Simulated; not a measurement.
# HoCr2Si2, PBE: a self-consistent calculation at fixed positions

Program: an electronic-structure code (development build), plane waves with its own PAW datasets. The cell is a known structure type with other elements put in, at an estimated volume. It was generated, and needn't be a real material.

## Input

Lengths are in Å, energies in eV and positions fractional. Keys for the starting density, mixing and convergence are left out.

```yaml
crystal:
  lattice:
    - [0.0, 3.96513099, 0.0]
    - [3.96513099, 0.0, 0.0]
    - [1.982565, 1.982565, -4.88357933]
  atoms:
    - { symbol: Ho, position: [0.0, 0.0, 0.0], spin: 4, spin_axis: [0.0, 1.0, 0.0] }
    - { symbol: Cr, position: [0.75, 0.25, 0.5], spin: 3, spin_axis: [0.0, 1.0, 0.0] }
    - { symbol: Cr, position: [0.25, 0.75, 0.5], spin: 3, spin_axis: [0.0, 1.0, 0.0] }
    - { symbol: Si, position: [0.377, 0.377, 0.246] }
    - { symbol: Si, position: [0.623, 0.623, 0.754] }
kpoints:
  mp_grid: { grid: [5, 5, 4], shift: [0.0, 0.0, 0.5] }
magnetization:
  noncollinear: true
  spin_orbit: false
scf:
  occupations: { method: fermi_dirac, width: 0.0106 }
hamiltonian:
  pseudopotentials: { kind: paw }
  xc: pbe
basis:
  ecutwfc: 420
```

## Result

The moments were held by a constraint that the input above leaves out: spin_locking {"lock_directions": true}.

- Free energy: -19347.9416 eV per cell, -3869.5883 eV per atom (its zero depends on the PAW datasets)
- Energy extrapolated to zero smearing: -19347.9409 eV per cell
- Valence electrons: 57
- k-points at the start of the run: 30
- Spin: spinor wavefunctions
- Total spin moment of the cell: about (0.0, 5.2, 0.0) μB

Electrons near each atom are the smooth valence density's integral over a sphere (radii in Å: Ho 1.40, Cr 1.40, Si 1.40). The spheres may overlap, only waves up to 11 Å⁻¹ are summed, and the values aren't ionic charges. The spin moments are the program's own, under a smooth weight round each atom that overlaps its neighbours', so an atom can show some of a neighbour's spin and they needn't add up to the total.

| Atom | Electrons | Spin moment (x, y, z), μB |
|---|---|---|
| Ho 1 | 18.90 | 0.00, 3.61, 0.00 |
| Cr 2 | 13.81 | 0.00, 0.70, 0.00 |
| Cr 3 | 13.81 | 0.00, 0.70, 0.00 |
| Si 4 | 3.98 | 0.00, 0.02, 0.00 |
| Si 5 | 3.98 | 0.00, 0.02, 0.00 |

Long-wave Fourier components of the smooth valence density, as its integral over the cell times exp(-iG·r), in electrons:

| h k l | d, Å | Re | Im |
|---|---|---|---|
| 0 0 1 | 4.884 | -6.41 | 0.00 |
| 0 1 0 | 3.674 | 12.7 | 0.00 |
| 0 1 1 | 3.674 | 12.7 | 0.00 |
| 1 0 0 | 3.674 | 12.7 | 0.00 |
| 1 0 1 | 3.674 | 12.7 | 0.00 |
| 1 1 1 | 2.804 | -3.28 | 0.00 |
| 1 -1 0 | 2.804 | -3.29 | 0.00 |
| 0 1 2 | 2.516 | 12.6 | 0.00 |
| 0 1 -1 | 2.516 | 12.6 | 0.00 |
| 1 0 2 | 2.516 | 12.6 | 0.00 |
| 1 0 -1 | 2.516 | 12.6 | 0.00 |
| 0 0 2 | 2.442 | 26.3 | 0.00 |
| 1 1 0 | 2.432 | 27.3 | 0.00 |
| 1 -1 1 | 2.432 | 27.3 | 0.00 |

An open f shell has many self-consistent states, and a run often ends in a higher one.
